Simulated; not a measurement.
# In4As4Ca2, PBE: a self-consistent calculation at fixed positions

Program: an electronic-structure code (development build), plane waves with its own PAW datasets. The cell is strained, with displaced atoms. It was generated, and needn't be a real material.

## Input

Lengths are in Å, energies in eV and positions fractional. Keys for the starting density, mixing and convergence are left out.

```yaml
crystal:
  lattice:
    - [4.281179, 0.010257, 0.020511]
    - [-2.131707, 3.573324, -0.036822]
    - [0.087647, -0.131084, 18.156666]
  atoms:
    - { symbol: In, position: [0.334542, 0.675734, 0.174376] }
    - { symbol: In, position: [0.689934, 0.359691, 0.675114] }
    - { symbol: In, position: [0.37718, 0.695705, 0.326345] }
    - { symbol: In, position: [0.675505, 0.321159, 0.825441] }
    - { symbol: As, position: [0.306662, 0.645205, 0.605279] }
    - { symbol: As, position: [0.682178, 0.353149, 0.111059] }
    - { symbol: As, position: [0.383661, 0.666354, 0.880421] }
    - { symbol: As, position: [0.679243, 0.389108, 0.403715] }
    - { symbol: Ca, position: [0.97884, 0.014596, 0.003989] }
    - { symbol: Ca, position: [0.042462, 0.074214, 0.49243] }
kpoints:
  mp_grid: { grid: [5, 5, 1], shift: [0.0, 0.5, 0.0] }
magnetization:
  spin_polarized: false
scf:
  occupations: { method: fermi_dirac }
  lower_state_search: "off"
hamiltonian:
  pseudopotentials: { kind: paw }
  xc: pbe
basis:
  ecutwfc: 420
```

## Result

- Free energy: -45454.8031 eV per cell, -4545.4803 eV per atom (its zero depends on the PAW datasets)
- Energy extrapolated to zero smearing: -45454.7901 eV per cell
- Valence electrons: 132
- k-points at the start of the run: 13
- Spin: not polarised

Electrons near each atom are the smooth valence density's integral over a sphere (radii in Å: In 1.40, As 1.40, Ca 1.40). The spheres may overlap, only waves up to 11 Å⁻¹ are summed, and the values aren't ionic charges.

| Atom | Electrons |
|---|---|
| In 1 | 11.50 |
| In 2 | 11.47 |
| In 3 | 11.42 |
| In 4 | 11.58 |
| As 5 | 14.10 |
| As 6 | 14.15 |
| As 7 | 14.17 |
| As 8 | 14.13 |
| Ca 9 | 8.35 |
| Ca 10 | 8.45 |

Long-wave Fourier components of the smooth valence density, as its integral over the cell times exp(-iG·r), in electrons:

| h k l | d, Å | Re | Im |
|---|---|---|---|
| 0 0 1 | 18.155 | -1.73 | 0.65 |
| 0 0 2 | 9.077 | 2.09 | 0.21 |
| 0 0 3 | 6.051 | -6.49 | -4.07 |
| 0 0 4 | 4.539 | -42.5 | 0.49 |
| 1 0 0 | 3.682 | -27.5 | 3.84 |
| 1 -1 0 | 3.666 | -22.1 | 3.22 |
| 0 0 5 | 3.631 | 2.66 | -7.83 |
| 1 0 1 | 3.609 | -4.19 | 4.44 |
| 1 0 -1 | 3.608 | 0.24 | 3.94 |
| 1 -1 1 | 3.604 | 0.65 | 0.42 |
| 1 -1 -1 | 3.582 | -0.34 | 3.77 |
| 0 1 0 | 3.578 | -32.0 | 0.38 |
| 0 1 -1 | 3.520 | -0.72 | 2.15 |
| 0 1 1 | 3.501 | 8.92 | -0.73 |

This state isn't known to be the ground state.
